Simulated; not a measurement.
# Fe2S4, PBE0: a self-consistent calculation at fixed positions

Program: an electronic-structure code (development build), plane waves with its own PAW datasets. The cell is a known structure type with other elements put in, at an estimated volume. It was generated, and needn't be a real material.

## Input

Lengths are in Å, energies in eV and positions fractional. Keys for the starting density, mixing and convergence are left out.

```yaml
crystal:
  lattice:
    - [4.732444, 0.0, 0.0]
    - [0.0, 5.845348, 0.0]
    - [0.0, 0.0, 3.536332]
  atoms:
    - { symbol: Fe, position: [0.0, 0.0, 0.0], spin: 4.0 }
    - { symbol: Fe, position: [0.5, 0.5, 0.5], spin: 4.0 }
    - { symbol: S, position: [0.184, 0.385, 0.0] }
    - { symbol: S, position: [0.816, 0.615, 0.0] }
    - { symbol: S, position: [0.684, 0.115, 0.5] }
    - { symbol: S, position: [0.316, 0.885, 0.5] }
kpoints:
  mp_grid: { grid: [4, 3, 5], shift: [0, 0, 0] }
magnetization:
  spin_polarized: true
scf:
  occupations: { method: fermi_dirac, width: 0.0732 }
hamiltonian:
  pseudopotentials: { kind: paw }
  xc: pbe0
basis:
  ecutwfc: 420
```

## Result

- Free energy: -12572.2509 eV per cell, -2095.3751 eV per atom (its zero depends on the PAW datasets)
- Energy extrapolated to zero smearing: -12572.2508 eV per cell
- Valence electrons: 56
- k-points at the start of the run: 18
- Spin: collinear
- Total spin moment of the cell: about 0.0 μB

Electrons near each atom are the smooth valence density's integral over a sphere (radii in Å: Fe 1.40, S 1.32). The spheres may overlap, only waves up to 11 Å⁻¹ are summed, and the values aren't ionic charges. The spin moments are the program's own, from other spheres that don't overlap.

| Atom | Electrons | Spin moment, μB |
|---|---|---|
| Fe 1 | 15.52 | -3.42 |
| Fe 2 | 15.52 | 3.42 |
| S 3 | 5.47 | 0.04 |
| S 4 | 5.47 | 0.04 |
| S 5 | 5.47 | -0.04 |
| S 6 | 5.47 | -0.04 |

Long-wave Fourier components of the smooth valence density, as its integral over the cell times exp(-iG·r), in electrons:

| h k l | d, Å | Re | Im |
|---|---|---|---|
| 1 1 0 | 3.678 | 20.9 | 0.00 |
| 1 -1 0 | 3.678 | 20.9 | 0.00 |
| 0 1 1 | 3.026 | 15.1 | 0.00 |
| 0 1 -1 | 3.026 | 15.1 | 0.00 |
| 0 2 0 | 2.923 | 23.5 | 0.00 |
| 1 0 1 | 2.833 | 25.7 | 0.00 |
| 1 0 -1 | 2.833 | 25.7 | 0.00 |
| 1 1 1 | 2.549 | -4.43 | 0.00 |
| 1 1 -1 | 2.549 | -4.43 | 0.00 |
| 1 -1 1 | 2.549 | 4.43 | 0.00 |
| 1 -1 -1 | 2.549 | 4.43 | 0.00 |
| 1 2 0 | 2.487 | 6.41 | 0.00 |
| 1 -2 0 | 2.487 | -6.41 | 0.00 |
| 2 0 0 | 2.366 | 14.8 | 0.00 |

This state isn't known to be the ground state. A hybrid can settle in a wrong state on a partly filled d or f shell, so these values are doubtful.
